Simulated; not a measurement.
# Cm2O4, r2SCAN: a self-consistent calculation at fixed positions

Program: an electronic-structure code (development build), plane waves with its own PAW datasets. The cell is a known structure type with other elements put in, at an estimated volume. It was generated, and needn't be a real material.

## Input

Lengths are in Å, energies in eV and positions fractional. Keys for the starting density, mixing and convergence are left out.

```yaml
crystal:
  lattice:
    - [2.71275387, 2.71275387, 0.0]
    - [-2.71275387, 2.71275387, 0.0]
    - [0.0, 0.0, 5.42550773]
  atoms:
    - { symbol: Cm, position: [0.0, 0.0, 0.0], spin: 6.0 }
    - { symbol: Cm, position: [0.5, 0.5, 0.5], spin: 6.0 }
    - { symbol: O, position: [0.5, 0.0, 0.25] }
    - { symbol: O, position: [0.0, 0.5, 0.75] }
    - { symbol: O, position: [0.5, 0.0, 0.75] }
    - { symbol: O, position: [0.0, 0.5, 0.25] }
kpoints:
  mp_grid: { grid: [5, 5, 4], shift: [0.0, 0.0, 0.5] }
magnetization:
  spin_polarized: true
scf:
  occupations: { method: gaussian, width: 0.0139 }
hamiltonian:
  pseudopotentials: { kind: paw }
  xc: r2scan
basis:
  ecutwfc: 500
```

## Result

- Free energy: -34680.8747 eV per cell, -5780.1458 eV per atom (its zero depends on the PAW datasets)
- Energy extrapolated to zero smearing: -34680.8744 eV per cell
- Valence electrons: 60
- k-points at the start of the run: 12
- Spin: collinear
- Total spin moment of the cell: about 12.0 μB

Electrons near each atom are the smooth valence density's integral over a sphere (radii in Å: Cm 1.40, O 0.95). The spheres may overlap, only waves up to 11 Å⁻¹ are summed, and the values aren't ionic charges. The spin moments are the program's own, from other spheres that don't overlap.

| Atom | Electrons | Spin moment, μB |
|---|---|---|
| Cm 1 | 15.39 | 5.94 |
| Cm 2 | 15.39 | 5.94 |
| O 3 | 5.71 | -0.19 |
| O 4 | 5.71 | -0.19 |
| O 5 | 5.71 | -0.19 |
| O 6 | 5.71 | -0.19 |

Long-wave Fourier components of the smooth valence density, as its integral over the cell times exp(-iG·r), in electrons:

| h k l | d, Å | Re | Im |
|---|---|---|---|
| 0 1 1 | 3.132 | 19.9 | 0.00 |
| 0 1 -1 | 3.132 | 19.9 | 0.00 |
| 1 0 1 | 3.132 | 19.9 | 0.00 |
| 1 0 -1 | 3.132 | 19.9 | 0.00 |
| 1 1 0 | 2.713 | 0.11 | 0.00 |
| 1 -1 0 | 2.713 | 0.11 | 0.00 |
| 0 0 2 | 2.713 | 0.10 | 0.00 |
| 0 2 0 | 1.918 | 21.4 | 0.00 |
| 2 0 0 | 1.918 | 21.4 | 0.00 |
| 1 1 2 | 1.918 | 21.4 | 0.00 |
| 1 1 -2 | 1.918 | 21.4 | 0.00 |
| 1 -1 2 | 1.918 | 21.4 | 0.00 |
| 1 -1 -2 | 1.918 | 21.4 | 0.00 |
| 1 2 1 | 1.636 | 6.89 | 0.00 |

This state isn't known to be the ground state. An open f shell has many self-consistent states, and a run often ends in a higher one.
